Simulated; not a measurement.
# Cu2F4, PBE +U: a self-consistent calculation at fixed positions

Program: an electronic-structure code (development build), plane waves with its own PAW datasets. The cell is a known structure type with other elements put in, at an estimated volume. It was generated, and needn't be a real material.

## Input

Lengths are in Å, energies in eV and positions fractional. Keys for the starting density, mixing and convergence are left out.

```yaml
crystal:
  lattice:
    - [4.67305807, 0.0, 0.0]
    - [0.0, 4.67305807, 0.0]
    - [0.0, 0.0, 3.07184255]
  atoms:
    - { symbol: Cu, position: [0.0, 0.0, 0.0], spin: 1.0 }
    - { symbol: Cu, position: [0.5, 0.5, 0.5], spin: 1.0 }
    - { symbol: F, position: [0.304, 0.304, 0.0] }
    - { symbol: F, position: [0.696, 0.696, 0.0] }
    - { symbol: F, position: [0.804, 0.196, 0.5] }
    - { symbol: F, position: [0.196, 0.804, 0.5] }
kpoints:
  mp_grid: { grid: [4, 4, 6], shift: [0.0, 0.0, 0.0] }
magnetization:
  spin_polarized: true
scf:
  occupations: { method: fermi_dirac }
hamiltonian:
  pseudopotentials: { kind: paw }
  xc: pbe
  hubbard:
    projectors: all-electron-ortho-atomic
    sites: [{ species: Cu, l: d, u_eff: 5.81 }]
basis:
  ecutwfc: 420
```

## Result

- Free energy: -16479.6626 eV per cell, -2746.6104 eV per atom (its zero depends on the PAW datasets)
- Energy extrapolated to zero smearing: -16479.6626 eV per cell
- Valence electrons: 66
- k-points at the start of the run: 52 (the crystal's symmetry wasn't imposed)
- Spin: collinear
- Total spin moment of the cell: about 0.0 μB

Electrons near each atom are the smooth valence density's integral over a sphere (radii in Å: Cu 1.40, F 0.96). The spheres may overlap, only waves up to 11 Å⁻¹ are summed, and the values aren't ionic charges. The spin moments are the program's own, from other spheres that don't overlap.

| Atom | Electrons | Spin moment, μB |
|---|---|---|
| Cu 1 | 18.68 | -0.81 |
| Cu 2 | 18.68 | 0.81 |
| F 3 | 6.73 | -0.03 |
| F 4 | 6.73 | -0.03 |
| F 5 | 6.73 | 0.03 |
| F 6 | 6.73 | 0.03 |

Long-wave Fourier components of the smooth valence density, as its integral over the cell times exp(-iG·r), in electrons:

| h k l | d, Å | Re | Im |
|---|---|---|---|
| 1 1 0 | 3.304 | 32.3 | 0.00 |
| 1 -1 0 | 3.304 | 32.3 | 0.00 |
| 0 1 1 | 2.567 | 20.0 | 0.00 |
| 0 1 -1 | 2.567 | 20.0 | 0.00 |
| 1 0 1 | 2.567 | 20.0 | 0.00 |
| 1 0 -1 | 2.567 | 20.0 | 0.00 |
| 0 2 0 | 2.337 | 10.9 | 0.00 |
| 2 0 0 | 2.337 | 10.9 | 0.00 |
| 1 1 1 | 2.250 | -15.9 | 0.00 |
| 1 1 -1 | 2.250 | -15.9 | 0.00 |
| 1 -1 1 | 2.250 | 15.9 | 0.00 |
| 1 -1 -1 | 2.250 | 15.9 | 0.00 |
| 1 2 0 | 2.090 | 10.0 | 0.00 |
| 1 -2 0 | 2.090 | -10.0 | 0.00 |

This state isn't known to be the ground state.
